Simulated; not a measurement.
# Sm2H4, r2SCAN +U: a self-consistent calculation at fixed positions

Program: an electronic-structure code (development build), plane waves with its own PAW datasets. The cell is strained, with displaced atoms. It was generated, and needn't be a real material.

## Input

Lengths are in Å, energies in eV and positions fractional. Keys for the starting density, mixing and convergence are left out.

```yaml
crystal:
  lattice:
    - [-2.678326, 0.05133, 2.591116]
    - [2.709725, -0.079935, 2.622515]
    - [-0.131265, 5.276193, -0.028604]
  atoms:
    - { symbol: Sm, position: [0.051014, 0.999045, 0.034709] }
    - { symbol: Sm, position: [0.403652, 0.456216, 0.501642] }
    - { symbol: H, position: [0.007751, 0.514367, 0.236573] }
    - { symbol: H, position: [0.47138, 0.980196, 0.750842] }
    - { symbol: H, position: [0.007655, 0.49657, 0.750698] }
    - { symbol: H, position: [0.446474, 0.944923, 0.238196] }
kpoints:
  mp_grid: { grid: [5, 5, 4], shift: [0.5, 0.0, 0.5] }
magnetization:
  spin_polarized: false
scf:
  occupations: { method: fermi_dirac }
hamiltonian:
  pseudopotentials: { kind: paw }
  xc: r2scan
  hubbard:
    projectors: all-electron-ortho-atomic
    sites: [{ species: Sm, l: f, u_eff: 6.82 }]
basis:
  ecutwfc: 500
```

## Result

- Free energy: -16570.1893 eV per cell, -2761.6982 eV per atom (its zero depends on the PAW datasets)
- Energy extrapolated to zero smearing: -16570.1710 eV per cell
- Valence electrons: 36
- k-points at the start of the run: 50
- Spin: not polarised

Electrons near each atom are the smooth valence density's integral over a sphere (radii in Å: Sm 1.40, H 0.66). The spheres may overlap, only waves up to 11 Å⁻¹ are summed, and the values aren't ionic charges.

| Atom | Electrons |
|---|---|
| Sm 1 | 14.00 |
| Sm 2 | 13.96 |
| H 3 | 0.75 |
| H 4 | 0.71 |
| H 5 | 0.73 |
| H 6 | 0.77 |

Eigenvalues of the Hubbard occupation matrices (for one spin):

- Sm 1 4f: 0.00 0.00 0.00 0.01 0.97 0.98 0.98
- Sm 2 4f: 0.00 0.00 0.00 0.01 0.97 0.98 0.98

Long-wave Fourier components of the smooth valence density, as the integral over the cell of the density times exp(-iG·r), in electrons:

| h k l | d, Å | Re | Im |
|---|---|---|---|
| 0 0 1 | 5.271 | -0.12 | -2.61 |
| 0 1 0 | 3.766 | 0.33 | -2.33 |
| 1 0 0 | 3.724 | 1.39 | -9.85 |
| 0 1 -1 | 3.127 | 17.6 | 4.61 |
| 1 0 1 | 3.080 | 15.3 | 0.42 |
| 0 1 1 | 3.006 | 17.6 | 0.53 |
| 1 0 -1 | 3.004 | 16.3 | 4.22 |
| 1 -1 0 | 2.691 | 11.9 | 0.02 |
| 0 0 2 | 2.636 | 11.6 | -3.64 |
| 1 1 0 | 2.607 | 9.29 | 2.95 |
| 1 -1 1 | 2.446 | -0.79 | -5.86 |
| 1 -1 -1 | 2.351 | 0.26 | -2.95 |
| 1 1 -1 | 2.346 | 2.52 | -5.80 |
| 1 1 1 | 2.327 | 1.21 | -8.56 |

This state isn't known to be the ground state. Spin polarisation was switched off, and a magnetic state may lie much lower.
